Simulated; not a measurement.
# Bi2Pd4O8Li2, PBE: a self-consistent calculation at fixed positions

Program: an electronic-structure code (development build), plane waves with its own PAW datasets. The cell is strained, with displaced atoms. It was generated, and needn't be a real material.

## Input

Lengths are in Å, energies in eV and positions fractional. Keys for the starting density, mixing and convergence are left out.

```yaml
crystal:
  lattice:
    - [7.015854, 0.142032, -0.064263]
    - [0.142032, 6.894107, -0.093663]
    - [-0.040503, -0.059033, 4.602781]
  atoms:
    - { symbol: Bi, position: [0.238191, 0.256113, 0.494817] }
    - { symbol: Bi, position: [0.725592, 0.752829, 0.491685] }
    - { symbol: Pd, position: [0.014121, 0.979179, 0.99978] }
    - { symbol: Pd, position: [0.510179, 0.00856, 0.994433] }
    - { symbol: Pd, position: [0.496403, 0.501072, 0.993179] }
    - { symbol: Pd, position: [0.002985, 0.522117, 0.983655] }
    - { symbol: O, position: [0.3057, 0.984423, 0.249238] }
    - { symbol: O, position: [0.519564, 0.245047, 0.222792] }
    - { symbol: O, position: [0.262619, 0.507245, 0.21672] }
    - { symbol: O, position: [0.974559, 0.261581, 0.239911] }
    - { symbol: O, position: [0.765927, 0.025193, 0.730046] }
    - { symbol: O, position: [0.039526, 0.716194, 0.748027] }
    - { symbol: O, position: [0.753527, 0.509054, 0.768452] }
    - { symbol: O, position: [0.476042, 0.759703, 0.773279] }
    - { symbol: Li, position: [0.738861, 0.247323, 0.471837] }
    - { symbol: Li, position: [0.258395, 0.762325, 0.484861] }
kpoints:
  mp_grid: { grid: [3, 3, 4], shift: [0.0, 0.0, 0.0] }
magnetization:
  spin_polarized: false
scf:
  occupations: { method: fermi_dirac }
  lower_state_search: "off"
hamiltonian:
  pseudopotentials: { kind: paw }
  xc: pbe
basis:
  ecutwfc: 420
```

## Result

- Free energy: -57627.9631 eV per cell, -3601.7477 eV per atom (its zero depends on the PAW datasets)
- Energy extrapolated to zero smearing: -57627.9478 eV per cell
- Valence electrons: 156
- k-points at the start of the run: 19
- Spin: not polarised

Electrons near each atom are the smooth valence density's integral over a sphere (radii in Å: Bi 1.40, Pd 1.40, O 0.95, Li 1.40). The spheres may overlap, only waves up to 11 Å⁻¹ are summed, and the values aren't ionic charges.

| Atom | Electrons |
|---|---|
| Bi 1 | 12.81 |
| Bi 2 | 12.83 |
| Pd 3 | 17.11 |
| Pd 4 | 17.80 |
| Pd 5 | 17.50 |
| Pd 6 | 17.82 |
| O 7 | 5.68 |
| O 8 | 5.68 |
| O 9 | 5.68 |
| O 10 | 5.59 |
| O 11 | 5.60 |
| O 12 | 5.71 |
| O 13 | 5.67 |
| O 14 | 5.68 |
| Li 15 | 3.45 |
| Li 16 | 3.37 |

Long-wave Fourier components of the smooth valence density, as its integral over the cell times exp(-iG·r), in electrons:

| h k l | d, Å | Re | Im |
|---|---|---|---|
| 1 0 0 | 7.011 | -3.22 | -1.49 |
| 0 1 0 | 6.888 | -1.19 | 3.71 |
| 1 1 0 | 5.016 | -15.7 | 2.92 |
| 1 -1 0 | 4.817 | 9.27 | -0.53 |
| 0 0 1 | 4.601 | 35.3 | 1.15 |
| 1 0 -1 | 3.877 | 15.2 | -4.91 |
| 0 1 -1 | 3.873 | 16.6 | 4.86 |
| 1 0 1 | 3.817 | -16.1 | 1.24 |
| 0 1 1 | 3.781 | -20.5 | 0.49 |
| 2 0 0 | 3.505 | 29.4 | -3.34 |
| 1 1 -1 | 3.444 | 14.4 | 5.15 |
| 0 2 0 | 3.444 | 28.0 | -3.01 |
| 1 1 1 | 3.339 | 13.5 | 5.51 |
| 1 -1 1 | 3.338 | -13.2 | -6.83 |

This state isn't known to be the ground state.
